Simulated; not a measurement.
# Ag2InLa, a composed functional: a self-consistent calculation at fixed positions

Program: an electronic-structure code (development build), plane waves with its own PAW datasets. The cell is strained, with displaced atoms. It was generated, and needn't be a real material.

## Input

Lengths are in Å, energies in eV and positions fractional. Keys for the starting density, mixing and convergence are left out.

```yaml
crystal:
  lattice:
    - [0.018399, 3.612193, 3.595276]
    - [3.600203, 0.013353, 3.600322]
    - [3.615785, 3.632822, -0.00223]
  atoms:
    - { symbol: Ag, position: [0.255618, 0.239525, 0.251367] }
    - { symbol: Ag, position: [0.731904, 0.760578, 0.758103] }
    - { symbol: In, position: [0.993814, 0.000117, 0.994337] }
    - { symbol: La, position: [0.500245, 0.502426, 0.505817] }
kpoints:
  mp_grid: { grid: [3, 3, 3], shift: [0, 0, 0] }
magnetization:
  spin_polarized: false
scf:
  occupations: { method: fermi_dirac }
hamiltonian:
  pseudopotentials: { kind: paw }
  xc:
    exchange: pbe
    correlation: pbe
    exx: { coeff: 0.458, omega: 0.242 }
basis:
  ecutwfc: 420
```

## Result

The hybrid ran on the mesh above. Its free energy and density were then corrected to a 4×4×4 mesh, by adding the change that a PBE run showed between the two meshes.

- Free energy: -27058.2890 eV per cell, -6764.5722 eV per atom (its zero depends on the PAW datasets)
- Valence electrons: 62
- k-points at the start of the run: 14
- Spin: not polarised

Electrons near each atom are the smooth valence density's integral over a sphere (radii in Å: Ag 1.40, In 1.40, La 1.40). The spheres may overlap, only waves up to 11 Å⁻¹ are summed, and the values aren't ionic charges.

| Atom | Electrons |
|---|---|
| Ag 1 | 18.14 |
| Ag 2 | 18.14 |
| In 3 | 11.41 |
| La 4 | 8.14 |

Long-wave Fourier components of the smooth valence density, as the integral over the cell of the density times exp(-iG·r), in electrons:

| h k l | d, Å | Re | Im |
|---|---|---|---|
| 0 0 1 | 4.177 | 4.10 | 0.55 |
| 1 1 1 | 4.173 | 3.05 | 1.03 |
| 0 1 0 | 4.153 | 5.48 | 0.09 |
| 1 0 0 | 4.145 | 1.20 | 0.29 |
| 1 0 1 | 3.616 | -14.6 | 0.18 |
| 1 1 0 | 3.599 | -14.5 | -0.86 |
| 0 1 1 | 3.599 | -14.5 | 0.89 |
| 1 1 2 | 2.563 | 31.5 | -0.01 |
| 0 1 -1 | 2.553 | 31.3 | 0.48 |
| 2 1 1 | 2.548 | 31.2 | 1.64 |
| 1 2 1 | 2.546 | 31.2 | 0.47 |
| 1 0 -1 | 2.544 | 31.1 | 1.64 |
| 1 -1 0 | 2.539 | 31.0 | 1.15 |
| 1 0 2 | 2.185 | 4.00 | 0.72 |

This state isn't known to be the ground state.
